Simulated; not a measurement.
# NTl2Cl6, r2SCAN: a self-consistent calculation at fixed positions

Program: an electronic-structure code (development build), plane waves with its own PAW datasets. The cell is a known structure type with other elements put in, at an estimated volume. It was generated, and needn't be a real material.

## Input

Lengths are in Å, energies in eV and positions fractional. Keys for the starting density, mixing and convergence are left out.

```yaml
crystal:
  lattice:
    - [0.0, 4.908224, 4.908224]
    - [4.908224, 0.0, 4.908224]
    - [4.908224, 4.908224, 0.0]
  atoms:
    - { symbol: "N", position: [0.0, 0.0, 0.0] }
    - { symbol: Tl, position: [0.25, 0.25, 0.25] }
    - { symbol: Tl, position: [0.75, 0.75, 0.75] }
    - { symbol: Cl, position: [0.765, 0.235, 0.235] }
    - { symbol: Cl, position: [0.235, 0.765, 0.235] }
    - { symbol: Cl, position: [0.235, 0.765, 0.765] }
    - { symbol: Cl, position: [0.765, 0.235, 0.765] }
    - { symbol: Cl, position: [0.235, 0.235, 0.765] }
    - { symbol: Cl, position: [0.765, 0.765, 0.235] }
kpoints:
  mp_grid: { grid: [3, 3, 3], shift: [0.0, 0.0, 0.0] }
magnetization:
  spin_polarized: false
scf:
  occupations: { method: fermi_dirac }
  lower_state_search: "off"
hamiltonian:
  pseudopotentials: { kind: paw }
  xc: r2scan
basis:
  ecutwfc: 500
```

## Result

- Free energy: -29803.1264 eV per cell, -3311.4585 eV per atom (its zero depends on the PAW datasets)
- Energy extrapolated to zero smearing: -29802.9965 eV per cell
- Valence electrons: 73
- k-points at the start of the run: 4
- Spin: not polarised

Electrons near each atom are the smooth valence density's integral over a sphere (radii in Å: N 1.02, Tl 1.40, Cl 1.28). The spheres may overlap, only waves up to 11 Å⁻¹ are summed, and the values aren't ionic charges.

| Atom | Electrons |
|---|---|
| N 1 | 4.11 |
| Tl 2 | 11.06 |
| Tl 3 | 11.06 |
| Cl 4 | 6.04 |
| Cl 5 | 6.04 |
| Cl 6 | 6.04 |
| Cl 7 | 6.04 |
| Cl 8 | 6.04 |
| Cl 9 | 6.04 |

Long-wave Fourier components of the smooth valence density, as its integral over the cell times exp(-iG·r), in electrons:

| h k l | d, Å | Re | Im |
|---|---|---|---|
| 0 0 1 | 5.668 | 7.54 | 0.00 |
| 0 1 0 | 5.668 | 7.54 | 0.00 |
| 1 0 0 | 5.668 | 7.54 | 0.00 |
| 1 1 1 | 5.668 | 7.54 | 0.00 |
| 0 1 1 | 4.908 | -4.68 | 0.00 |
| 1 0 1 | 4.908 | -4.68 | 0.00 |
| 1 1 0 | 4.908 | -4.68 | 0.00 |
| 0 1 -1 | 3.471 | 11.1 | 0.00 |
| 1 0 -1 | 3.471 | 11.1 | 0.00 |
| 1 1 2 | 3.471 | 11.1 | 0.00 |
| 1 -1 0 | 3.471 | 11.1 | 0.00 |
| 1 2 1 | 3.471 | 11.1 | 0.00 |
| 2 1 1 | 3.471 | 11.1 | 0.00 |
| 0 1 2 | 2.960 | 2.39 | 0.00 |

This state isn't known to be the ground state.
